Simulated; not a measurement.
# N4B2Tm6, a composed functional: a self-consistent calculation at fixed positions

Program: an electronic-structure code (development build), plane waves with its own PAW datasets. The cell is a known structure type with other elements put in, then strained and with its atoms displaced. It was generated, and needn't be a real material.

## Input

Lengths are in Å, energies in eV and positions fractional. Keys for the starting density, mixing and convergence are left out.

```yaml
crystal:
  lattice:
    - [5.680496, -0.033611, 0.014305]
    - [-0.033611, 5.822655, -0.087466]
    - [0.016202, -0.099063, 6.315759]
  atoms:
    - { symbol: "N", position: [0.202662, 0.202826, 0.002485] }
    - { symbol: "N", position: [0.292093, 0.702082, 0.500533] }
    - { symbol: "N", position: [0.798125, 0.799264, 0.992585] }
    - { symbol: "N", position: [0.701782, 0.288954, 0.496567] }
    - { symbol: B, position: [0.001133, 0.998746, 0.002673] }
    - { symbol: B, position: [0.497701, 0.499772, 0.49598] }
    - { symbol: Tm, position: [0.00299, 0.999181, 0.496969] }
    - { symbol: Tm, position: [0.500604, 0.498425, 0.996628] }
    - { symbol: Tm, position: [0.000133, 0.499509, 0.249396] }
    - { symbol: Tm, position: [0.99692, 0.498693, 0.748779] }
    - { symbol: Tm, position: [0.498231, 0.997837, 0.251712] }
    - { symbol: Tm, position: [0.498191, 0.001305, 0.753283] }
kpoints:
  mp_grid: { grid: [3, 3, 3], shift: [0.5, 0.5, 0.0] }
magnetization:
  spin_polarized: false
scf:
  occupations: { method: gaussian, width: 0.0238 }
  lower_state_search: "off"
hamiltonian:
  pseudopotentials: { kind: paw }
  xc: { exchange: { b88: 0.5, rpbe: 0.5 }, correlation: pbe }
basis:
  ecutwfc: 420
```

## Result

- Free energy: -79460.6059 eV per cell, -6621.7172 eV per atom (its zero depends on the PAW datasets)
- Energy extrapolated to zero smearing: -79460.5956 eV per cell
- Valence electrons: 164
- k-points at the start of the run: 14
- Spin: not polarised

Electrons near each atom are the smooth valence density's integral over a sphere (radii in Å: N 1.02, B 1.15, Tm 1.40). The spheres may overlap, only waves up to 11 Å⁻¹ are summed, and the values aren't ionic charges.

| Atom | Electrons |
|---|---|
| N 1 | 4.78 |
| N 2 | 4.77 |
| N 3 | 4.78 |
| N 4 | 4.75 |
| B 5 | 2.85 |
| B 6 | 2.70 |
| Tm 7 | 21.04 |
| Tm 8 | 21.04 |
| Tm 9 | 20.95 |
| Tm 10 | 20.95 |
| Tm 11 | 20.95 |
| Tm 12 | 20.96 |

Long-wave Fourier components of the smooth valence density, as its integral over the cell times exp(-iG·r), in electrons:

| h k l | d, Å | Re | Im |
|---|---|---|---|
| 0 0 1 | 6.314 | 0.11 | -0.02 |
| 0 1 0 | 5.820 | 0.24 | -0.28 |
| 1 0 0 | 5.680 | 0.12 | -0.49 |
| 0 1 -1 | 4.346 | -28.6 | 0.46 |
| 1 0 1 | 4.233 | -29.2 | -0.22 |
| 0 1 1 | 4.215 | -28.0 | -0.90 |
| 1 0 -1 | 4.213 | -28.1 | 1.13 |
| 1 -1 0 | 4.089 | -31.7 | -1.06 |
| 1 1 0 | 4.042 | -31.4 | -0.71 |
| 1 -1 1 | 3.472 | 14.4 | 0.24 |
| 1 1 -1 | 3.432 | -13.7 | 0.24 |
| 1 -1 -1 | 3.393 | 13.1 | -0.04 |
| 1 1 1 | 3.377 | -13.7 | -0.19 |
| 0 0 2 | 3.157 | -15.4 | 2.34 |

This state isn't known to be the ground state.
